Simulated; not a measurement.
# KAs2Li, a composed functional: a self-consistent calculation at fixed positions

Program: an electronic-structure code (development build), plane waves with its own PAW datasets. The cell is a known structure type with other elements put in, at an estimated volume, with no exact symmetry. It was generated, and needn't be a real material.

## Input

Lengths are in Å, energies in eV and positions fractional. Keys for the starting density, mixing and convergence are left out.

```yaml
crystal:
  lattice:
    - [-0.07321402, 3.3559075, 3.33372354]
    - [3.41489295, -0.06843303, 3.32894255]
    - [3.54124203, 3.47747658, -0.19478211]
  atoms:
    - { symbol: K, position: [0.448943, 0.480709, 0.525108] }
    - { symbol: As, position: [0.292807, 0.270114, 0.191976] }
    - { symbol: As, position: [0.703591, 0.765435, 0.78519] }
    - { symbol: Li, position: [0.953215, 0.980821, 0.98067] }
kpoints:
  mp_grid: { grid: [5, 5, 4], shift: [0.5, 0.5, 0.5] }
magnetization:
  spin_polarized: false
scf:
  occupations: { method: fermi_dirac, width: 0.0381 }
  lower_state_search: "off"
hamiltonian:
  pseudopotentials: { kind: paw }
  xc:
    exchange: { pbe: { weight: 1.0, kappa: 1.242, mu: 0.1768 } }
    correlation: { pbe: { weight: 1.0, beta: 0.0409 } }
basis:
  ecutwfc: 420
```

## Result

- Free energy: -11428.4934 eV per cell, -2857.1234 eV per atom (its zero depends on the PAW datasets)
- Energy extrapolated to zero smearing: -11428.4865 eV per cell
- Valence electrons: 42
- k-points at the start of the run: 50
- Spin: not polarised

Electrons near each atom are the smooth valence density's integral over a sphere (radii in Å: K 1.40, As 1.40, Li 1.40). The spheres may overlap, only waves up to 11 Å⁻¹ are summed, and the values aren't ionic charges.

| Atom | Electrons |
|---|---|
| K 1 | 8.08 |
| As 2 | 13.83 |
| As 3 | 13.83 |
| Li 4 | 2.66 |

Long-wave Fourier components of the smooth valence density, as its integral over the cell times exp(-iG·r), in electrons:

| h k l | d, Å | Re | Im |
|---|---|---|---|
| 0 0 1 | 4.171 | 2.70 | 1.78 |
| 1 0 0 | 3.978 | -10.4 | -1.40 |
| 0 1 0 | 3.975 | -4.40 | -0.45 |
| 1 1 1 | 3.868 | -4.04 | -0.62 |
| 0 1 1 | 3.510 | -13.6 | 1.13 |
| 1 0 1 | 3.447 | -14.3 | -0.08 |
| 1 1 0 | 3.421 | -13.8 | 5.31 |
| 1 0 -1 | 2.522 | 20.1 | 1.33 |
| 0 1 -1 | 2.497 | 22.0 | -1.91 |
| 1 1 2 | 2.475 | 22.0 | 2.24 |
| 1 -1 0 | 2.444 | 21.9 | 3.11 |
| 1 2 1 | 2.383 | 21.5 | 0.17 |
| 2 1 1 | 2.364 | 20.2 | 3.10 |
| 0 1 2 | 2.162 | -10.2 | 0.93 |

This state isn't known to be the ground state.
